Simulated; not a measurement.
# S2KCr, PBE: a self-consistent calculation at fixed positions

Program: an electronic-structure code (development build), plane waves with its own PAW datasets. The cell matches entry 1538538 of the Crystallography Open Database, at 1.030 times its volume per atom.

## Input

Lengths are in Å, energies in eV and positions fractional. Keys for the starting density, mixing and convergence are left out.

```yaml
crystal:
  lattice:
    - [3.654417, 0.0, 0.0]
    - [-1.827208, 3.164818, 0.0]
    - [0.0, -2.109875, 7.124325]
  atoms:
    - { symbol: S, position: [0.276, 0.552, 0.828] }
    - { symbol: S, position: [0.724, 0.448, 0.172] }
    - { symbol: K, position: [0.5, 0.0, 0.5] }
    - { symbol: Cr, position: [0.0, 0.0, 0.0] }
kpoints:
  mp_grid: { grid: [6, 6, 3], shift: [0.0, 0.0, 0.5] }
magnetization:
  spin_polarized: false
scf:
  occupations: { method: methfessel_paxton, width: 0.0317 }
  lower_state_search: "off"
hamiltonian:
  pseudopotentials: { kind: paw }
  xc: pbe
basis:
  ecutwfc: 420
```

## Result

- Free energy: -6722.0160 eV per cell, -1680.5040 eV per atom (its zero depends on the PAW datasets)
- Energy extrapolated to zero smearing: -6722.0154 eV per cell
- Valence electrons: 35
- k-points at the start of the run: 34
- Spin: not polarised

Electrons near each atom are the smooth valence density's integral over a sphere (radii in Å: S 1.32, K 1.40, Cr 1.40). The spheres may overlap, only waves up to 11 Å⁻¹ are summed, and the values aren't ionic charges.

| Atom | Electrons |
|---|---|
| S 1 | 5.38 |
| S 2 | 5.38 |
| K 3 | 7.87 |
| Cr 4 | 13.34 |

Long-wave Fourier components of the smooth valence density, as its integral over the cell times exp(-iG·r), in electrons:

| h k l | d, Å | Re | Im |
|---|---|---|---|
| 0 0 1 | 7.124 | 9.96 | 0.00 |
| 0 0 2 | 3.562 | 12.1 | 0.00 |
| 0 1 -1 | 3.131 | 3.44 | 0.00 |
| 1 0 0 | 3.131 | 3.44 | 0.00 |
| 1 -1 0 | 3.131 | 3.44 | 0.00 |
| 0 1 0 | 3.034 | 9.39 | 0.00 |
| 1 0 -1 | 3.034 | 9.39 | 0.00 |
| 1 -1 1 | 3.034 | 9.39 | 0.00 |
| 0 1 -2 | 2.723 | 16.8 | 0.00 |
| 1 0 1 | 2.723 | 16.8 | 0.00 |
| 1 -1 -1 | 2.723 | 16.8 | 0.00 |
| 0 1 1 | 2.544 | 1.33 | 0.00 |
| 1 0 -2 | 2.544 | 1.33 | 0.00 |
| 1 -1 2 | 2.544 | 1.33 | 0.00 |

This state isn't known to be the ground state.
